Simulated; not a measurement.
# Ca4N2Hf2Si2Te, PBE: a self-consistent calculation at fixed positions

Program: an electronic-structure code (development build), plane waves with its own PAW datasets. The cell is a stack of two films. It was generated, and needn't be a real material.

## Input

Lengths are in Å, energies in eV and positions fractional. Keys for the starting density, mixing and convergence are left out.

```yaml
crystal:
  lattice:
    - [7.035652, -0.004207, -0.043015]
    - [0.002408, -3.940778, 0.001294]
    - [-0.063384, -0.003329, 10.08659]
  atoms:
    - { symbol: Ca, position: [0.710613, 0.979783, 0.174485] }
    - { symbol: Ca, position: [0.857395, 0.463599, 0.45137] }
    - { symbol: Ca, position: [0.124965, 0.45841, 0.197914] }
    - { symbol: Ca, position: [0.274562, 0.96416, 0.473445] }
    - { symbol: "N", position: [0.839435, 0.47014, 0.062391] }
    - { symbol: "N", position: [9.0e-05, 0.979659, 0.329316] }
    - { symbol: Hf, position: [0.326984, 0.788045, 0.769362] }
    - { symbol: Hf, position: [0.784788, 0.237841, 0.899178] }
    - { symbol: Si, position: [0.689705, 0.784108, 0.763909] }
    - { symbol: Si, position: [0.409843, 0.290895, 0.902673] }
    - { symbol: Te, position: [0.052382, 0.289353, 0.643248] }
kpoints:
  mp_grid: { grid: [3, 5, 2], shift: [0.5, 0.0, 0.0] }
magnetization:
  spin_polarized: false
scf:
  occupations: { method: fermi_dirac }
  lower_state_search: "off"
hamiltonian:
  pseudopotentials: { kind: paw }
  xc: pbe
basis:
  ecutwfc: 420
```

## Result

- Free energy: -47730.1633 eV per cell, -4339.1058 eV per atom (its zero depends on the PAW datasets)
- Energy extrapolated to zero smearing: -47730.0641 eV per cell
- Valence electrons: 126
- k-points at the start of the run: 16
- Spin: not polarised

Electrons near each atom are the smooth valence density's integral over a sphere (radii in Å: Ca 1.40, N 1.02, Hf 1.40, Si 1.40, Te 1.40). The spheres may overlap, only waves up to 11 Å⁻¹ are summed, and the values aren't ionic charges.

| Atom | Electrons |
|---|---|
| Ca 1 | 8.50 |
| Ca 2 | 8.70 |
| Ca 3 | 8.47 |
| Ca 4 | 8.61 |
| N 5 | 4.86 |
| N 6 | 4.67 |
| Hf 7 | 24.16 |
| Hf 8 | 24.44 |
| Si 9 | 3.52 |
| Si 10 | 3.51 |
| Te 11 | 14.41 |

Long-wave Fourier components of the smooth valence density, as its integral over the cell times exp(-iG·r), in electrons:

| h k l | d, Å | Re | Im |
|---|---|---|---|
| 0 0 1 | 10.086 | 8.33 | 29.4 |
| 1 0 0 | 7.035 | 19.1 | 3.35 |
| 1 0 -1 | 5.804 | -22.4 | 34.9 |
| 1 0 1 | 5.737 | 2.08 | 14.2 |
| 0 0 2 | 5.043 | -15.7 | 13.4 |
| 1 0 -2 | 4.123 | 20.7 | 30.9 |
| 1 0 2 | 4.075 | -6.23 | 14.3 |
| 0 1 0 | 3.941 | 3.61 | -12.9 |
| 0 1 1 | 3.671 | -2.39 | -6.52 |
| 0 1 -1 | 3.670 | -1.28 | -11.5 |
| 2 0 0 | 3.518 | -30.6 | 19.9 |
| 1 1 0 | 3.440 | 17.6 | -28.9 |
| 1 -1 0 | 3.436 | -42.8 | 18.9 |
| 0 0 3 | 3.362 | -19.0 | -2.02 |

This state isn't known to be the ground state.
